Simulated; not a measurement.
# Se4Cu4, r2SCAN: a self-consistent calculation at fixed positions

Program: an electronic-structure code (development build), plane waves with its own PAW datasets. The cell is a known structure type with other elements put in, at an estimated volume. It was generated, and needn't be a real material.

## Input

Lengths are in Å, energies in eV and positions fractional. Keys for the starting density, mixing and convergence are left out.

```yaml
crystal:
  lattice:
    - [5.20846745, 0.0, 0.0]
    - [0.0, 5.20846745, 0.0]
    - [0.0, 0.0, 5.20846745]
  atoms:
    - { symbol: Se, position: [0.84, 0.84, 0.84] }
    - { symbol: Se, position: [0.66, 0.16, 0.34] }
    - { symbol: Se, position: [0.34, 0.66, 0.16] }
    - { symbol: Se, position: [0.16, 0.34, 0.66] }
    - { symbol: Cu, position: [0.14, 0.14, 0.14] }
    - { symbol: Cu, position: [0.36, 0.86, 0.64] }
    - { symbol: Cu, position: [0.64, 0.36, 0.86] }
    - { symbol: Cu, position: [0.86, 0.64, 0.36] }
kpoints:
  mp_grid: { grid: [4, 4, 4], shift: [0.5, 0.5, 0.5] }
magnetization:
  spin_polarized: false
scf:
  occupations: { method: fermi_dirac, width: 0.044 }
  lower_state_search: "off"
hamiltonian:
  pseudopotentials: { kind: paw }
  xc: r2scan
basis:
  ecutwfc: 500
```

## Result

- Free energy: -48434.5729 eV per cell, -6054.3216 eV per atom (its zero depends on the PAW datasets)
- Energy extrapolated to zero smearing: -48434.5422 eV per cell
- Valence electrons: 140
- k-points at the start of the run: 4
- Spin: not polarised

Electrons near each atom are the smooth valence density's integral over a sphere (radii in Å: Se 1.40, Cu 1.40). The spheres may overlap, only waves up to 11 Å⁻¹ are summed, and the values aren't ionic charges.

| Atom | Electrons |
|---|---|
| Se 1 | 14.90 |
| Se 2 | 14.90 |
| Se 3 | 14.90 |
| Se 4 | 14.90 |
| Cu 5 | 18.22 |
| Cu 6 | 18.22 |
| Cu 7 | 18.22 |
| Cu 8 | 18.22 |

Long-wave Fourier components of the smooth valence density, as its integral over the cell times exp(-iG·r), in electrons:

| h k l | d, Å | Re | Im |
|---|---|---|---|
| 0 1 1 | 3.683 | 0.00 | -8.86 |
| 0 1 -1 | 3.683 | 0.00 | -8.86 |
| 1 0 1 | 3.683 | 0.00 | -8.86 |
| 1 0 -1 | 3.683 | 0.00 | 8.86 |
| 1 1 0 | 3.683 | 0.00 | -8.86 |
| 1 -1 0 | 3.683 | 0.00 | -8.86 |
| 1 1 1 | 3.007 | 21.7 | 0.46 |
| 1 1 -1 | 3.007 | 21.7 | -0.46 |
| 1 -1 1 | 3.007 | 21.7 | -0.46 |
| 1 -1 -1 | 3.007 | 21.7 | 0.46 |
| 0 0 2 | 2.604 | -26.8 | 0.00 |
| 0 2 0 | 2.604 | -26.8 | 0.00 |
| 2 0 0 | 2.604 | -26.8 | 0.00 |
| 0 1 2 | 2.329 | 0.00 | -14.5 |

This state isn't known to be the ground state.
